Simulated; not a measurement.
# Zr2Si2Tm, a composed functional: a self-consistent calculation at fixed positions

Program: an electronic-structure code (development build), plane waves with its own PAW datasets. The cell is a known structure type with other elements put in, at an estimated volume. It was generated, and needn't be a real material.

## Input

Lengths are in Å, energies in eV and positions fractional. Keys for the starting density, mixing and convergence are left out.

```yaml
crystal:
  lattice:
    - [0.0, 4.202121, 0.0]
    - [4.202121, 0.0, 0.0]
    - [2.101061, 2.101061, -5.028418]
  atoms:
    - { symbol: Zr, position: [0.75, 0.25, 0.5] }
    - { symbol: Zr, position: [0.25, 0.75, 0.5] }
    - { symbol: Si, position: [0.37, 0.37, 0.26] }
    - { symbol: Si, position: [0.63, 0.63, 0.74] }
    - { symbol: Tm, position: [0.0, 0.0, 0.0] }
kpoints:
  mp_grid: { grid: [5, 5, 4], shift: [0.0, 0.0, 0.5] }
magnetization:
  spin_polarized: false
scf:
  occupations: { method: fermi_dirac }
  lower_state_search: "off"
hamiltonian:
  pseudopotentials: { kind: paw }
  xc:
    exchange: { pbe: { weight: 1.0, kappa: 0.635, mu: 0.2224 } }
    correlation: lda
basis:
  ecutwfc: 420
```

## Result

- Free energy: -22739.0421 eV per cell, -4547.8084 eV per atom (its zero depends on the PAW datasets)
- Energy extrapolated to zero smearing: -22738.8279 eV per cell
- Valence electrons: 55
- k-points at the start of the run: 30
- Spin: not polarised

Electrons near each atom are the smooth valence density's integral over a sphere (radii in Å: Zr 1.40, Si 1.40, Tm 1.40). The spheres may overlap, only waves up to 11 Å⁻¹ are summed, and the values aren't ionic charges.

| Atom | Electrons |
|---|---|
| Zr 1 | 10.77 |
| Zr 2 | 10.77 |
| Si 3 | 4.08 |
| Si 4 | 4.08 |
| Tm 5 | 20.95 |

Long-wave Fourier components of the smooth valence density, as its integral over the cell times exp(-iG·r), in electrons:

| h k l | d, Å | Re | Im |
|---|---|---|---|
| 0 0 1 | 5.028 | 0.83 | 0.00 |
| 0 1 1 | 3.877 | 15.2 | 0.00 |
| 1 0 1 | 3.877 | 15.2 | 0.00 |
| 0 1 0 | 3.877 | 15.2 | 0.00 |
| 1 0 0 | 3.877 | 15.2 | 0.00 |
| 1 1 1 | 2.971 | 6.17 | 0.00 |
| 1 -1 0 | 2.971 | 6.17 | 0.00 |
| 0 1 2 | 2.621 | 15.8 | 0.00 |
| 0 1 -1 | 2.621 | 15.8 | 0.00 |
| 1 0 2 | 2.621 | 15.8 | 0.00 |
| 1 0 -1 | 2.621 | 15.8 | 0.00 |
| 1 1 2 | 2.558 | 23.9 | 0.00 |
| 1 1 0 | 2.558 | 23.9 | 0.00 |
| 1 -1 1 | 2.558 | 23.9 | 0.00 |

This state isn't known to be the ground state.
